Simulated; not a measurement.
# Ca2O2, PBE: a self-consistent calculation at fixed positions

Program: an electronic-structure code (development build), plane waves with its own PAW datasets. The cell is strained, with displaced atoms. It was generated, and needn't be a real material.

## Input

Lengths are in Å, energies in eV and positions fractional. Keys for the starting density, mixing and convergence are left out.

```yaml
crystal:
  lattice:
    - [-2.547, 4.9943, 2.572551]
    - [2.445701, 0.024629, 2.421994]
    - [2.493203, 2.481688, -0.022872]
  atoms:
    - { symbol: Ca, position: [0.007103, 0.011036, 0.984146] }
    - { symbol: Ca, position: [0.499666, 0.499132, 0.987112] }
    - { symbol: O, position: [0.253783, 0.746814, 0.496332] }
    - { symbol: O, position: [0.751294, 0.244071, 0.499869] }
kpoints:
  mp_grid: { grid: [3, 6, 6], shift: [0.0, 0.0, 0.0] }
magnetization:
  spin_polarized: false
scf:
  occupations: { method: fermi_dirac }
  lower_state_search: "off"
hamiltonian:
  pseudopotentials: { kind: paw }
  xc: pbe
basis:
  ecutwfc: 420
```

## Result

- Free energy: -4775.2871 eV per cell, -1193.8218 eV per atom (its zero depends on the PAW datasets)
- Energy extrapolated to zero smearing: -4775.2871 eV per cell
- Valence electrons: 32
- k-points at the start of the run: 56
- Spin: not polarised

Electrons near each atom are the smooth valence density's integral over a sphere (radii in Å: Ca 1.40, O 0.95). The spheres may overlap, only waves up to 11 Å⁻¹ are summed, and the values aren't ionic charges.

| Atom | Electrons |
|---|---|
| Ca 1 | 8.53 |
| Ca 2 | 8.54 |
| O 3 | 5.62 |
| O 4 | 5.61 |

Long-wave Fourier components of the smooth valence density, as its integral over the cell times exp(-iG·r), in electrons:

| h k l | d, Å | Re | Im |
|---|---|---|---|
| 1 0 0 | 5.852 | -0.10 | -0.37 |
| 1 0 1 | 2.987 | -0.02 | -0.15 |
| 0 1 1 | 2.976 | 0.04 | -0.32 |
| 0 1 0 | 2.934 | 0.06 | -0.41 |
| 2 0 0 | 2.926 | 2.01 | -0.18 |
| 0 0 1 | 2.883 | 1.96 | 0.88 |
| 1 1 1 | 2.848 | 1.97 | 0.18 |
| 1 -1 0 | 2.810 | 1.97 | 0.51 |
| 1 -1 -1 | 2.493 | 17.4 | -1.20 |
| 2 0 1 | 2.483 | 17.3 | 0.29 |
| 1 1 0 | 2.469 | 17.2 | -0.40 |
| 1 0 -1 | 2.312 | 0.10 | -0.28 |
| 2 1 1 | 2.281 | 0.10 | -0.64 |
| 2 -1 0 | 2.261 | 0.05 | -0.08 |

This state isn't known to be the ground state.
